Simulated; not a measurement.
# Os2Sc6, a composed functional: a self-consistent calculation at fixed positions

Program: an electronic-structure code (development build), plane waves with its own PAW datasets. The cell is a known structure type with other elements put in, at an estimated volume. It was generated, and needn't be a real material.

## Input

Lengths are in Å, energies in eV and positions fractional. Keys for the starting density, mixing and convergence are left out.

```yaml
crystal:
  lattice:
    - [5.312789, 0.0, 0.0]
    - [0.0, 5.312789, 0.0]
    - [0.0, 0.0, 5.312789]
  atoms:
    - { symbol: Os, position: [0.0, 0.0, 0.0] }
    - { symbol: Os, position: [0.5, 0.5, 0.5] }
    - { symbol: Sc, position: [0.25, 0.0, 0.5] }
    - { symbol: Sc, position: [0.5, 0.75, 0.0] }
    - { symbol: Sc, position: [0.75, 0.0, 0.5] }
    - { symbol: Sc, position: [0.5, 0.25, 0.0] }
    - { symbol: Sc, position: [0.0, 0.5, 0.75] }
    - { symbol: Sc, position: [0.0, 0.5, 0.25] }
kpoints:
  mp_grid: { grid: [2, 2, 2], shift: [0, 0, 0] }
magnetization:
  spin_polarized: false
scf:
  occupations: { method: fermi_dirac, width: 0.0219 }
hamiltonian:
  pseudopotentials: { kind: paw }
  xc:
    exchange: pbe
    correlation: pbe
    exx: { coeff: 0.38, omega: 0.269 }
basis:
  ecutwfc: 420
```

## Result

The hybrid ran on the mesh above. Its free energy and density were then corrected to a 4×4×4 mesh, by adding the change that a PBE run showed between the two meshes.

- Free energy: -35589.2270 eV per cell, -4448.6534 eV per atom (its zero depends on the PAW datasets)
- Valence electrons: 98
- k-points at the start of the run: 4
- Spin: not polarised

Electrons near each atom are the smooth valence density's integral over a sphere (radii in Å: Os 1.40, Sc 1.40). The spheres may overlap, only waves up to 11 Å⁻¹ are summed, and the values aren't ionic charges.

| Atom | Electrons |
|---|---|
| Os 1 | 14.83 |
| Os 2 | 14.83 |
| Sc 3 | 9.66 |
| Sc 4 | 9.66 |
| Sc 5 | 9.66 |
| Sc 6 | 9.66 |
| Sc 7 | 9.66 |
| Sc 8 | 9.66 |

Long-wave Fourier components of the smooth valence density, as its integral over the cell times exp(-iG·r), in electrons:

| h k l | d, Å | Re | Im |
|---|---|---|---|
| 0 1 1 | 3.757 | 7.44 | 0.00 |
| 0 1 -1 | 3.757 | 7.44 | 0.00 |
| 1 0 1 | 3.757 | 7.44 | 0.00 |
| 1 0 -1 | 3.757 | 7.44 | 0.00 |
| 1 1 0 | 3.757 | 7.44 | 0.00 |
| 1 -1 0 | 3.757 | 7.44 | 0.00 |
| 0 0 2 | 2.656 | 26.8 | 0.00 |
| 0 2 0 | 2.656 | 26.8 | 0.00 |
| 2 0 0 | 2.656 | 26.8 | 0.00 |
| 0 1 2 | 2.376 | 20.0 | 0.00 |
| 0 1 -2 | 2.376 | 20.0 | 0.00 |
| 0 2 1 | 2.376 | -20.0 | 0.00 |
| 0 2 -1 | 2.376 | -20.0 | 0.00 |
| 1 0 2 | 2.376 | -20.0 | 0.00 |

This state isn't known to be the ground state.
